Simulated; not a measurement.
# Au4I4, a composed functional: a self-consistent calculation at fixed positions

Program: an electronic-structure code (development build), plane waves with its own PAW datasets. The cell is strained, with displaced atoms. It was generated, and needn't be a real material.

## Input

Lengths are in Å, energies in eV and positions fractional. Keys for the starting density, mixing and convergence are left out.

```yaml
crystal:
  lattice:
    - [4.232274, 0.130644, -0.012571]
    - [0.130644, 4.416054, 0.141939]
    - [-0.039679, 0.448004, 13.725606]
  atoms:
    - { symbol: Au, position: [0.00358, 0.987929, 0.000897] }
    - { symbol: Au, position: [0.503144, 0.020047, 0.502793] }
    - { symbol: Au, position: [0.529702, 0.514795, 0.00503] }
    - { symbol: Au, position: [0.003853, 0.511901, 0.501284] }
    - { symbol: I, position: [0.258426, 0.269589, 0.158434] }
    - { symbol: I, position: [0.269188, 0.255876, 0.652015] }
    - { symbol: I, position: [0.744507, 0.750287, 0.343115] }
    - { symbol: I, position: [0.762954, 0.745006, 0.853037] }
kpoints:
  mp_grid: { grid: [4, 4, 2], shift: [0.0, 0.0, 0.0] }
magnetization:
  spin_polarized: false
scf:
  occupations: { method: fermi_dirac }
  lower_state_search: "off"
hamiltonian:
  pseudopotentials: { kind: paw }
  xc: { exchange: r2scan, correlation: pbe }
basis:
  ecutwfc: 500
```

## Result

- Free energy: -82757.3559 eV per cell, -10344.6695 eV per atom (its zero depends on the PAW datasets)
- Energy extrapolated to zero smearing: -82757.3559 eV per cell
- Valence electrons: 144
- k-points at the start of the run: 20
- Spin: not polarised

Electrons near each atom are the smooth valence density's integral over a sphere (radii in Å: Au 1.40, I 1.40). The spheres may overlap, only waves up to 11 Å⁻¹ are summed, and the values aren't ionic charges.

| Atom | Electrons |
|---|---|
| Au 1 | 17.78 |
| Au 2 | 17.83 |
| Au 3 | 17.91 |
| Au 4 | 17.91 |
| I 5 | 15.10 |
| I 6 | 15.21 |
| I 7 | 15.13 |
| I 8 | 15.20 |

Long-wave Fourier components of the smooth valence density, as its integral over the cell times exp(-iG·r), in electrons:

| h k l | d, Å | Re | Im |
|---|---|---|---|
| 0 0 1 | 13.704 | 0.28 | -1.20 |
| 0 0 2 | 6.852 | 47.4 | -1.74 |
| 0 0 3 | 4.568 | 0.31 | 3.44 |
| 0 1 0 | 4.403 | -2.51 | 1.86 |
| 0 1 1 | 4.274 | -0.40 | 5.49 |
| 1 0 0 | 4.226 | -1.35 | 2.38 |
| 0 1 -1 | 4.115 | -1.03 | 3.19 |
| 1 0 -1 | 4.049 | 1.40 | 2.68 |
| 1 0 1 | 4.029 | 1.83 | 4.10 |
| 0 1 2 | 3.819 | -44.0 | 4.43 |
| 1 0 -2 | 3.611 | 43.9 | -0.33 |
| 0 1 -2 | 3.599 | 43.9 | 0.65 |
| 1 0 2 | 3.583 | -41.9 | 6.36 |
| 0 0 4 | 3.426 | 18.2 | -1.82 |

This state isn't known to be the ground state.
